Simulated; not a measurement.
# Bi2Ni2, a composed functional: a self-consistent calculation at fixed positions

Program: an electronic-structure code (development build), plane waves with its own PAW datasets. The cell is a known structure type with other elements put in, at an estimated volume. It was generated, and needn't be a real material.

## Input

Lengths are in Å, energies in eV and positions fractional. Keys for the starting density, mixing and convergence are left out.

```yaml
crystal:
  lattice:
    - [2.20726879, 3.82309896, 0.0]
    - [-2.20726879, 3.82309896, 0.0]
    - [0.0, 0.0, 7.11670426]
  atoms:
    - { symbol: Bi, position: [0.3333, 0.3334, 0.382] }
    - { symbol: Bi, position: [0.6666, 0.6667, 0.882] }
    - { symbol: Ni, position: [0.3333, 0.3334, 0.0], spin: 2.0 }
    - { symbol: Ni, position: [0.6666, 0.6667, 0.5], spin: 2.0 }
kpoints:
  mp_grid: { grid: [5, 5, 3], shift: [0, 0, 0] }
magnetization:
  spin_polarized: true
scf:
  occupations: { method: fermi_dirac, width: 0.0413 }
hamiltonian:
  pseudopotentials: { kind: paw }
  xc:
    exchange: pbe
    correlation: pbe
    exx: [{ coeff: 0.156, omega: 0.585 }, { coeff: 0.092 }]
basis:
  ecutwfc: 420
```

## Result

- Free energy: -36470.0632 eV per cell, -9117.5158 eV per atom (its zero depends on the PAW datasets)
- Energy extrapolated to zero smearing: -36470.0589 eV per cell
- Valence electrons: 66
- k-points at the start of the run: 18
- Spin: collinear
- Total spin moment of the cell: about -0.1 μB

Electrons near each atom are the smooth valence density's integral over a sphere (radii in Å: Bi 1.40, Ni 1.38). The spheres may overlap, only waves up to 11 Å⁻¹ are summed, and the values aren't ionic charges. The spin moments are the program's own, from other spheres that don't overlap.

| Atom | Electrons | Spin moment, μB |
|---|---|---|
| Bi 1 | 12.77 | 0.00 |
| Bi 2 | 12.77 | 0.00 |
| Ni 3 | 17.41 | -0.05 |
| Ni 4 | 17.41 | -0.05 |

Long-wave Fourier components of the smooth valence density, as its integral over the cell times exp(-iG·r), in electrons:

| h k l | d, Å | Re | Im |
|---|---|---|---|
| 0 1 0 | 3.823 | -24.8 | 0.01 |
| 1 0 0 | 3.823 | -24.8 | -0.01 |
| 1 1 0 | 3.823 | -24.8 | 0.00 |
| 0 0 2 | 3.558 | 30.9 | 18.4 |
| 0 1 1 | 3.368 | -10.3 | -13.6 |
| 0 1 -1 | 3.368 | 10.3 | -13.6 |
| 1 0 1 | 3.368 | -10.3 | -13.6 |
| 1 0 -1 | 3.368 | 10.3 | -13.6 |
| 1 1 1 | 3.368 | 10.3 | 13.6 |
| 1 1 -1 | 3.368 | -10.3 | 13.6 |
| 0 1 2 | 2.605 | -13.2 | -6.64 |
| 0 1 -2 | 2.605 | -13.2 | 6.64 |
| 1 0 2 | 2.605 | -13.2 | -6.64 |
| 1 0 -2 | 2.605 | -13.2 | 6.64 |

This state isn't known to be the ground state.
